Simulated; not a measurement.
# TiI2, HSE06: a self-consistent calculation at fixed positions

Program: an electronic-structure code (development build), plane waves with its own PAW datasets. The cell is a known structure type with other elements put in, at an estimated volume. It was generated, and needn't be a real material.

## Input

Lengths are in Å, energies in eV and positions fractional. Keys for the starting density, mixing and convergence are left out.

```yaml
crystal:
  lattice:
    - [1.991693, 3.449712, 0.0]
    - [-1.991693, 3.449712, 0.0]
    - [-1.991693, 1.149901, 6.698341]
  atoms:
    - { symbol: Ti, position: [0.0, 0.0, 0.0], spin: 1.0 }
    - { symbol: I, position: [0.25, 0.5, 0.75] }
    - { symbol: I, position: [0.75, 0.5, 0.25] }
kpoints:
  mp_grid: { grid: [5, 6, 3], shift: [0, 0, 0] }
magnetization:
  spin_polarized: true
scf:
  occupations: { method: fermi_dirac }
hamiltonian:
  pseudopotentials: { kind: paw }
  xc: hse06
basis:
  ecutwfc: 420
```

## Result

- Free energy: -17537.0978 eV per cell, -5845.6993 eV per atom (its zero depends on the PAW datasets)
- Energy extrapolated to zero smearing: -17537.0978 eV per cell
- Valence electrons: 46
- k-points at the start of the run: 46
- Spin: collinear
- Total spin moment of the cell: about 2.0 μB

Electrons near each atom are the smooth valence density's integral over a sphere (radii in Å: Ti 1.40, I 1.40). The spheres may overlap, only waves up to 11 Å⁻¹ are summed, and the values aren't ionic charges. The spin moments are the program's own, from other spheres that don't overlap.

| Atom | Electrons | Spin moment, μB |
|---|---|---|
| Ti 1 | 10.75 | 1.64 |
| I 2 | 15.22 | -0.01 |
| I 3 | 15.22 | -0.01 |

Long-wave Fourier components of the smooth valence density, as its integral over the cell times exp(-iG·r), in electrons:

| h k l | d, Å | Re | Im |
|---|---|---|---|
| 0 0 1 | 6.698 | 10.6 | 0.00 |
| 1 0 0 | 3.400 | 7.95 | 0.00 |
| 1 1 0 | 3.400 | 7.95 | 0.00 |
| 0 1 1 | 3.400 | 7.94 | 0.00 |
| 0 0 2 | 3.349 | -14.2 | 0.00 |
| 1 0 -1 | 3.263 | -14.0 | 0.00 |
| 1 1 1 | 3.263 | -14.0 | 0.00 |
| 0 1 0 | 3.263 | -14.0 | 0.00 |
| 1 1 -1 | 2.844 | 26.3 | 0.00 |
| 1 0 1 | 2.844 | 26.3 | 0.00 |
| 0 1 2 | 2.844 | 26.3 | 0.00 |
| 0 1 -1 | 2.618 | 6.52 | 0.00 |
| 1 0 -2 | 2.618 | 6.52 | 0.00 |
| 1 1 2 | 2.618 | 6.52 | 0.00 |

This state isn't known to be the ground state.
